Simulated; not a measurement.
# O12V4Sb4, PBE +U: a self-consistent calculation at fixed positions

Program: an electronic-structure code (development build), plane waves with its own PAW datasets. The cell is a known structure type with other elements put in, at an estimated volume. It was generated, and needn't be a real material.

## Input

Lengths are in Å, energies in eV and positions fractional. Keys for the starting density, mixing and convergence are left out.

```yaml
crystal:
  lattice:
    - [3.31286225, 5.7380374, 0.0]
    - [-1.65643113, 2.8690187, 0.0]
    - [0.0, 0.0, 12.04941063]
  atoms:
    - { symbol: O, position: [0.16665, 0.3334, 0.0861], spin: 0.0 }
    - { symbol: O, position: [0.66665, 0.3334, 0.0861], spin: 0.0 }
    - { symbol: O, position: [0.3333, 0.6667, 0.5861], spin: 0.0 }
    - { symbol: O, position: [0.8333, 0.6667, 0.5861], spin: 0.0 }
    - { symbol: O, position: [0.16665, 0.3334, 0.4139], spin: 0.0 }
    - { symbol: O, position: [0.66665, 0.3334, 0.4139], spin: 0.0 }
    - { symbol: O, position: [0.33335, 0.6667, 0.9139], spin: 0.0 }
    - { symbol: O, position: [0.83335, 0.6667, 0.9139], spin: 0.0 }
    - { symbol: O, position: [0.0, 0.0, 0.25], spin: 0.0 }
    - { symbol: O, position: [0.5, 0.0, 0.25], spin: 0.0 }
    - { symbol: O, position: [0.0, 0.0, 0.75], spin: 0.0 }
    - { symbol: O, position: [0.5, 0.0, 0.75], spin: 0.0 }
    - { symbol: V, position: [0.16665, 0.3334, 0.25], spin: 2.0 }
    - { symbol: V, position: [0.66665, 0.3334, 0.25], spin: 2.0 }
    - { symbol: V, position: [0.3333, 0.6667, 0.75], spin: 2.0 }
    - { symbol: V, position: [0.8333, 0.6667, 0.75], spin: 2.0 }
    - { symbol: Sb, position: [0.0, 0.0, 0.0], spin: 0.0 }
    - { symbol: Sb, position: [0.5, 0.0, 0.0], spin: 0.0 }
    - { symbol: Sb, position: [0.0, 0.0, 0.5], spin: 0.0 }
    - { symbol: Sb, position: [0.5, 0.0, 0.5], spin: 0.0 }
kpoints:
  mp_grid: { grid: [3, 6, 2], shift: [0.0, 0.0, 0.0] }
magnetization:
  spin_polarized: true
scf:
  occupations: { method: fermi_dirac }
hamiltonian:
  pseudopotentials: { kind: paw }
  xc: pbe
  hubbard:
    projectors: all-electron-ortho-atomic
    sites: [{ species: V, l: d, u: 5.71, j: 0.92 }]
basis:
  ecutwfc: 420
```

## Result

- Free energy: -44381.9950 eV per cell, -2219.0998 eV per atom (its zero depends on the PAW datasets)
- Energy extrapolated to zero smearing: -44381.9330 eV per cell
- Valence electrons: 184
- k-points at the start of the run: 20
- Spin: collinear
- Total spin moment of the cell: about 8.2 μB

Electrons near each atom are the smooth valence density's integral over a sphere (radii in Å: O 0.95, V 1.40, Sb 1.40). The spheres may overlap, only waves up to 11 Å⁻¹ are summed, and the values aren't ionic charges. The spin moments are the program's own, from other spheres that don't overlap.

| Atom | Electrons | Spin moment, μB |
|---|---|---|
| O 1 | 5.79 | -0.08 |
| O 2 | 5.79 | -0.08 |
| O 3 | 5.79 | -0.08 |
| O 4 | 5.79 | -0.08 |
| O 5 | 5.79 | -0.08 |
| O 6 | 5.79 | -0.08 |
| O 7 | 5.79 | -0.08 |
| O 8 | 5.79 | -0.08 |
| O 9 | 5.83 | -0.07 |
| O 10 | 5.83 | -0.07 |
| O 11 | 5.83 | -0.07 |
| O 12 | 5.83 | -0.07 |
| V 13 | 13.09 | 1.68 |
| V 14 | 13.09 | 1.68 |
| V 15 | 13.09 | 1.68 |
| V 16 | 13.09 | 1.68 |
| Sb 17 | 13.29 | -0.04 |
| Sb 18 | 13.29 | -0.04 |
| Sb 19 | 13.29 | -0.04 |
| Sb 20 | 13.29 | -0.04 |

Long-wave Fourier components of the smooth valence density, as its integral over the cell times exp(-iG·r), in electrons:

| h k l | d, Å | Re | Im |
|---|---|---|---|
| 0 0 2 | 6.025 | 3.98 | 0.00 |
| 0 0 4 | 3.012 | 66.3 | 0.00 |
| 0 1 0 | 2.869 | 18.2 | 0.01 |
| 2 0 0 | 2.869 | 18.1 | -0.01 |
| 2 1 0 | 2.869 | 18.2 | 0.00 |
| 0 1 1 | 2.791 | -42.9 | 0.01 |
| 0 1 -1 | 2.791 | 42.9 | -0.01 |
| 2 0 1 | 2.791 | -42.9 | -0.01 |
| 2 0 -1 | 2.791 | 42.9 | 0.01 |
| 2 1 1 | 2.791 | 42.9 | 0.00 |
| 2 1 -1 | 2.791 | -42.9 | 0.00 |
| 0 1 2 | 2.590 | 22.0 | 0.00 |
| 0 1 -2 | 2.590 | 22.0 | 0.00 |
| 2 0 2 | 2.590 | 22.1 | 0.01 |

This state isn't known to be the ground state.
